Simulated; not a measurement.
# KF, r2SCAN: a self-consistent calculation at fixed positions

Program: an electronic-structure code (development build), plane waves with its own PAW datasets. The cell is strained, with displaced atoms. It was generated, and needn't be a real material.

## Input

Lengths are in Å, energies in eV and positions fractional. Keys for the starting density, mixing and convergence are left out.

```yaml
crystal:
  lattice:
    - [0.022916, 2.730088, 2.772823]
    - [2.733827, 0.022741, 2.772999]
    - [2.767612, 2.764048, -0.011044]
  atoms:
    - { symbol: K, position: [0.947538, 0.084048, 0.024681] }
    - { symbol: F, position: [0.547902, 0.363333, 0.589541] }
kpoints:
  mp_grid: { grid: [6, 6, 6], shift: [0.5, 0.5, 0.5] }
magnetization:
  spin_polarized: false
scf:
  occupations: { method: gaussian, width: 0.2192 }
  lower_state_search: "off"
hamiltonian:
  pseudopotentials: { kind: paw }
  xc: r2scan
basis:
  ecutwfc: 500
```

## Result

- Free energy: -2354.8875 eV per cell, -1177.4437 eV per atom (its zero depends on the PAW datasets)
- Energy extrapolated to zero smearing: -2354.8875 eV per cell
- Valence electrons: 16
- k-points at the start of the run: 108
- Spin: not polarised

Electrons near each atom are the smooth valence density's integral over a sphere (radii in Å: K 1.40, F 0.96). The spheres may overlap, only waves up to 11 Å⁻¹ are summed, and the values aren't ionic charges.

| Atom | Electrons |
|---|---|
| K 1 | 7.91 |
| F 2 | 6.73 |

Long-wave Fourier components of the smooth valence density, as its integral over the cell times exp(-iG·r), in electrons:

| h k l | d, Å | Re | Im |
|---|---|---|---|
| 0 0 1 | 3.207 | 0.39 | 2.27 |
| 1 1 1 | 3.190 | -0.78 | -1.83 |
| 0 1 0 | 3.154 | 0.84 | -7.03 |
| 1 0 0 | 3.154 | -0.48 | 3.42 |
| 1 1 0 | 2.778 | 9.19 | 1.92 |
| 0 1 1 | 2.739 | 8.70 | -1.38 |
| 1 0 1 | 2.735 | 8.03 | -3.25 |
| 1 1 2 | 1.956 | 5.73 | -3.46 |
| 1 0 -1 | 1.954 | 6.24 | 2.31 |
| 0 1 -1 | 1.953 | 3.19 | 2.82 |
| 1 2 1 | 1.947 | 4.32 | 0.77 |
| 2 1 1 | 1.945 | 6.46 | -1.24 |
| 1 -1 0 | 1.916 | 3.29 | -1.45 |
| 1 1 -1 | 1.678 | 0.59 | -2.92 |

This state isn't known to be the ground state.
